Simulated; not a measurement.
# Ni2Se2, PBE: a self-consistent calculation at fixed positions

Program: an electronic-structure code (development build), plane waves with its own PAW datasets. The cell is a known structure type with other elements put in, at an estimated volume. It was generated, and needn't be a real material.

## Input

Lengths are in Å, energies in eV and positions fractional. Keys for the starting density, mixing and convergence are left out.

```yaml
crystal:
  lattice:
    - [0.0, 2.81027, 2.81027]
    - [5.62054, 0.0, 5.62054]
    - [2.81027, 2.81027, 0.0]
  atoms:
    - { symbol: Ni, position: [0.0, 0.0, 0.0], spin: 1.72, spin_axis: [0.0, 0.0, 1.0] }
    - { symbol: Se, position: [0.25, 0.125, 0.25] }
    - { symbol: Ni, position: [0.0, 0.5, 0.0], spin: 1.72, spin_axis: [0.86603, 0.0, -0.5] }
    - { symbol: Se, position: [0.25, 0.625, 0.25] }
kpoints:
  mp_grid: { grid: [6, 3, 6], shift: [0.0, 0.5, 0.0] }
magnetization:
  noncollinear: true
  spin_orbit: false
scf:
  occupations: { method: fermi_dirac, width: 0.0408 }
hamiltonian:
  pseudopotentials: { kind: paw }
  xc: pbe
basis:
  ecutwfc: 420
```

## Result

The moments were held by a constraint that the input above leaves out: spin_locking {"lock_directions": true}.

- Free energy: -22617.9792 eV per cell, -5654.4948 eV per atom (its zero depends on the PAW datasets)
- Energy extrapolated to zero smearing: -22617.9624 eV per cell
- Valence electrons: 68
- k-points at the start of the run: 108 (the crystal's symmetry wasn't imposed)
- Spin: spinor wavefunctions
- Total spin moment of the cell: about (0.0, 0.0, 0.0) μB

Electrons near each atom are the smooth valence density's integral over a sphere (radii in Å: Ni 1.38, Se 1.40). The spheres may overlap, only waves up to 11 Å⁻¹ are summed, and the values aren't ionic charges. The spin moments are the program's own, under a smooth weight round each atom that overlaps its neighbours', so an atom can show some of a neighbour's spin and they needn't add up to the total.

| Atom | Electrons | Spin moment (x, y, z), μB |
|---|---|---|
| Ni 1 | 17.42 | 0.00, 0.00, 0.02 |
| Se 2 | 14.99 | 0.00, 0.00, 0.00 |
| Ni 3 | 17.42 | 0.01, 0.00, -0.01 |
| Se 4 | 14.99 | 0.00, 0.00, 0.00 |

Long-wave Fourier components of the smooth valence density, as the integral over the cell of the density times exp(-iG·r), in electrons:

| h k l | d, Å | Re | Im |
|---|---|---|---|
| 0 2 0 | 3.245 | 28.1 | -22.7 |
| 1 0 0 | 3.245 | 28.1 | -22.7 |
| 0 0 1 | 3.245 | 28.1 | -22.7 |
| 1 2 1 | 3.245 | 28.1 | 22.7 |
| 0 2 1 | 2.810 | 5.52 | 0.00 |
| 1 0 1 | 2.810 | 5.52 | 0.00 |
| 1 2 0 | 2.810 | 5.52 | 0.00 |
| 0 2 -1 | 1.987 | 36.3 | 0.00 |
| 1 0 -1 | 1.987 | 36.3 | 0.00 |
| 1 2 2 | 1.987 | 36.3 | 0.00 |
| 1 4 1 | 1.987 | 36.3 | 0.00 |
| 1 -2 0 | 1.987 | 36.3 | 0.00 |
| 2 2 1 | 1.987 | 36.3 | 0.00 |
| 0 2 2 | 1.695 | 18.0 | 13.0 |
